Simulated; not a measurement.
# Y4Tl4S8, PBE: a self-consistent calculation at fixed positions

Program: an electronic-structure code (development build), plane waves with its own PAW datasets. The cell is a slab in vacuum. It was generated, and needn't be a real material.

## Input

Lengths are in Å, energies in eV and positions fractional. Keys for the starting density, mixing and convergence are left out.

```yaml
crystal:
  lattice:
    - [3.754269, 0.0, 0.0]
    - [-2.137377, -7.388573, 0.0]
    - [0.0, 0.0, 29.44772854]
  atoms:
    - { symbol: "Y", position: [0.271653, 0.525175, 0.32062318] }
    - { symbol: "Y", position: [0.83741, 0.606897, 0.43220965] }
    - { symbol: "Y", position: [0.374753, 0.654289, 0.54267432] }
    - { symbol: "Y", position: [0.892117, 0.717064, 0.66382336] }
    - { symbol: Tl, position: [0.623736, 0.079318, 0.37747394] }
    - { symbol: Tl, position: [0.126023, 0.133799, 0.48776597] }
    - { symbol: Tl, position: [0.638478, 0.188663, 0.60117377] }
    - { symbol: Tl, position: [0.216203, 0.25354, 0.71135295] }
    - { symbol: S, position: [0.926936, 0.725385, 0.35469716] }
    - { symbol: S, position: [0.432665, 0.815267, 0.46766028] }
    - { symbol: S, position: [0.968654, 0.876624, 0.5789082] }
    - { symbol: S, position: [0.472935, 0.940331, 0.69079212] }
    - { symbol: S, position: [0.707803, 0.329808, 0.28864705] }
    - { symbol: S, position: [0.220678, 0.364808, 0.39679787] }
    - { symbol: S, position: [0.741633, 0.435896, 0.5174118] }
    - { symbol: S, position: [0.286557, 0.48634, 0.63140853] }
kpoints:
  mp_grid: { grid: [5, 3, 1], shift: [0.5, 0.5, 0.0] }
magnetization:
  spin_polarized: false
scf:
  occupations: { method: fermi_dirac }
hamiltonian:
  pseudopotentials: { kind: paw }
  xc: pbe
efield:
  axis: 3
  dipole_correction: true
  amplitude: 0.289
basis:
  ecutwfc: 420
```

## Result

- Free energy: -68407.5462 eV per cell, -4275.4716 eV per atom (its zero depends on the PAW datasets)
- Energy extrapolated to zero smearing: -68407.5089 eV per cell
- Valence electrons: 144
- k-points at the start of the run: 8
- Spin: not polarised

Electrons near each atom are the smooth valence density's integral over a sphere (radii in Å: Y 1.40, Tl 1.40, S 1.32). The spheres may overlap, only waves up to 11 Å⁻¹ are summed, and the values aren't ionic charges.

| Atom | Electrons |
|---|---|
| Y 1 | 9.14 |
| Y 2 | 9.03 |
| Y 3 | 9.05 |
| Y 4 | 8.92 |
| Tl 5 | 11.20 |
| Tl 6 | 11.20 |
| Tl 7 | 11.21 |
| Tl 8 | 11.17 |
| S 9 | 5.53 |
| S 10 | 5.50 |
| S 11 | 5.39 |
| S 12 | 5.37 |
| S 13 | 5.35 |
| S 14 | 5.44 |
| S 15 | 5.47 |
| S 16 | 5.39 |

Long-wave Fourier components of the smooth valence density, as its integral over the cell times exp(-iG·r), in electrons:

| h k l | d, Å | Re | Im |
|---|---|---|---|
| 0 0 1 | 29.448 | -99.3 | 6.07 |
| 0 0 2 | 14.724 | 14.2 | -1.63 |
| 0 0 3 | 9.816 | 28.4 | -6.66 |
| 0 1 0 | 7.389 | -8.20 | -7.39 |
| 0 0 4 | 7.362 | -12.2 | 5.41 |
| 0 1 1 | 7.166 | 5.40 | 10.2 |
| 0 1 -1 | 7.166 | 1.87 | -9.64 |
| 0 1 2 | 6.604 | 4.32 | 2.79 |
| 0 1 -2 | 6.604 | 3.73 | 14.1 |
| 0 1 3 | 5.903 | -7.29 | -9.92 |
| 0 1 -3 | 5.903 | -2.67 | 2.89 |
| 0 0 5 | 5.889 | -12.9 | 4.35 |
| 0 1 4 | 5.215 | -2.03 | 3.30 |
| 0 1 -4 | 5.215 | -0.80 | -14.5 |

This state isn't known to be the ground state.
